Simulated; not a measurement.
# InNd3, PBE: a self-consistent calculation at fixed positions

Program: an electronic-structure code (development build), plane waves with its own PAW datasets. The cell matches entry 1538085 of the Crystallography Open Database, at 1.010 times its volume per atom.

## Input

Lengths are in Å, energies in eV and positions fractional. Keys for the starting density, mixing and convergence are left out.

```yaml
crystal:
  lattice:
    - [4.95649507, 0.0, 0.0]
    - [0.0, 4.95649507, 0.0]
    - [0.0, 0.0, 4.95649507]
  atoms:
    - { symbol: In, position: [0.0, 0.0, 0.0] }
    - { symbol: Nd, position: [0.0, 0.5, 0.5] }
    - { symbol: Nd, position: [0.5, 0.0, 0.5] }
    - { symbol: Nd, position: [0.5, 0.5, 0.0] }
kpoints:
  mp_grid: { grid: [4, 4, 4], shift: [0.0, 0.0, 0.0] }
magnetization:
  spin_polarized: true
scf:
  occupations: { method: methfessel_paxton, width: 0.0742 }
hamiltonian:
  pseudopotentials: { kind: paw }
  xc: pbe
basis:
  ecutwfc: 420
```

## Result

- Free energy: -27591.8912 eV per cell, -6897.9728 eV per atom (its zero depends on the PAW datasets)
- Energy extrapolated to zero smearing: -27591.8912 eV per cell
- Valence electrons: 55
- k-points at the start of the run: 36 (the crystal's symmetry wasn't imposed)
- Spin: collinear
- Total spin moment of the cell: about 11.8 μB

Electrons near each atom are the smooth valence density's integral over a sphere (radii in Å: In 1.40, Nd 1.40). The spheres may overlap, only waves up to 11 Å⁻¹ are summed, and the values aren't ionic charges. The spin moments are the program's own, from other spheres that don't overlap.

| Atom | Electrons | Spin moment, μB |
|---|---|---|
| In 1 | 11.51 | -0.04 |
| Nd 2 | 11.63 | 3.68 |
| Nd 3 | 11.63 | 3.68 |
| Nd 4 | 11.63 | 3.68 |

Long-wave Fourier components of the smooth valence density, as its integral over the cell times exp(-iG·r), in electrons:

| h k l | d, Å | Re | Im |
|---|---|---|---|
| 0 0 1 | 4.957 | 0.21 | 0.00 |
| 0 1 0 | 4.957 | 0.21 | 0.00 |
| 1 0 0 | 4.957 | 0.21 | 0.00 |
| 0 1 1 | 3.505 | 0.84 | 0.00 |
| 0 1 -1 | 3.505 | 0.84 | 0.00 |
| 1 0 1 | 3.505 | 0.84 | 0.00 |
| 1 0 -1 | 3.505 | 0.84 | 0.00 |
| 1 1 0 | 3.505 | 0.84 | 0.00 |
| 1 -1 0 | 3.505 | 0.84 | 0.00 |
| 1 1 1 | 2.862 | 25.7 | 0.00 |
| 1 1 -1 | 2.862 | 25.7 | 0.00 |
| 1 -1 1 | 2.862 | 25.7 | 0.00 |
| 1 -1 -1 | 2.862 | 25.7 | 0.00 |
| 0 0 2 | 2.478 | 21.2 | 0.00 |

This state isn't known to be the ground state. An open f shell has many self-consistent states, and a run often ends in a higher one.
